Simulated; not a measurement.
# LiBiF6, PBE: a self-consistent calculation at fixed positions

Program: an electronic-structure code (development build), plane waves with its own PAW datasets. The cell is strained, with displaced atoms. It was generated, and needn't be a real material.

## Input

Lengths are in Å, energies in eV and positions fractional. Keys for the starting density, mixing and convergence are left out.

```yaml
crystal:
  lattice:
    - [5.174688, 0.018748, 0.015609]
    - [-2.571107, 4.548561, 0.023063]
    - [0.003225, -3.006538, 4.657025]
  atoms:
    - { symbol: Li, position: [0.489175, 0.002392, 0.50481] }
    - { symbol: Bi, position: [0.981312, 0.980422, 0.99492] }
    - { symbol: F, position: [0.407019, 0.21412, 0.239335] }
    - { symbol: F, position: [0.000517, 0.411982, 0.240121] }
    - { symbol: F, position: [0.817632, 0.836421, 0.229902] }
    - { symbol: F, position: [0.589232, 0.79107, 0.772167] }
    - { symbol: F, position: [0.969759, 0.576713, 0.757507] }
    - { symbol: F, position: [0.186067, 0.169255, 0.763905] }
kpoints:
  mp_grid: { grid: [4, 5, 4], shift: [0.5, 0.5, 0.5] }
magnetization:
  spin_polarized: false
scf:
  occupations: { method: fermi_dirac, width: 0.0122 }
  lower_state_search: "off"
hamiltonian:
  pseudopotentials: { kind: paw }
  xc: pbe
basis:
  ecutwfc: 420
```

## Result

- Free energy: -17449.8856 eV per cell, -2181.2357 eV per atom (its zero depends on the PAW datasets)
- Energy extrapolated to zero smearing: -17449.8856 eV per cell
- Valence electrons: 60
- k-points at the start of the run: 40
- Spin: not polarised

Electrons near each atom are the smooth valence density's integral over a sphere (radii in Å: Li 1.40, Bi 1.40, F 0.96). The spheres may overlap, only waves up to 11 Å⁻¹ are summed, and the values aren't ionic charges.

| Atom | Electrons |
|---|---|
| Li 1 | 2.28 |
| Bi 2 | 14.15 |
| F 3 | 6.71 |
| F 4 | 6.72 |
| F 5 | 6.82 |
| F 6 | 6.78 |
| F 7 | 6.78 |
| F 8 | 6.72 |

Long-wave Fourier components of the smooth valence density, as the integral over the cell of the density times exp(-iG·r), in electrons:

| h k l | d, Å | Re | Im |
|---|---|---|---|
| 0 0 1 | 4.677 | 12.0 | 0.36 |
| 0 1 -1 | 4.317 | 16.1 | 1.64 |
| 1 0 0 | 4.312 | 15.0 | 1.99 |
| 1 -1 0 | 4.275 | 14.5 | -0.64 |
| 0 1 0 | 3.846 | 9.82 | 0.54 |
| 1 -1 1 | 3.777 | 9.33 | 0.96 |
| 1 0 -1 | 3.776 | 8.07 | 1.74 |
| 1 0 1 | 2.786 | 11.8 | 1.34 |
| 1 -1 -1 | 2.765 | 12.4 | 0.26 |
| 0 1 -2 | 2.762 | 11.0 | 1.07 |
| 1 1 -1 | 2.628 | -4.55 | 2.16 |
| 1 -2 1 | 2.612 | -6.03 | -1.08 |
| 2 -1 0 | 2.587 | -4.17 | -0.47 |
| 0 1 1 | 2.404 | -1.13 | 1.26 |

This state isn't known to be the ground state.
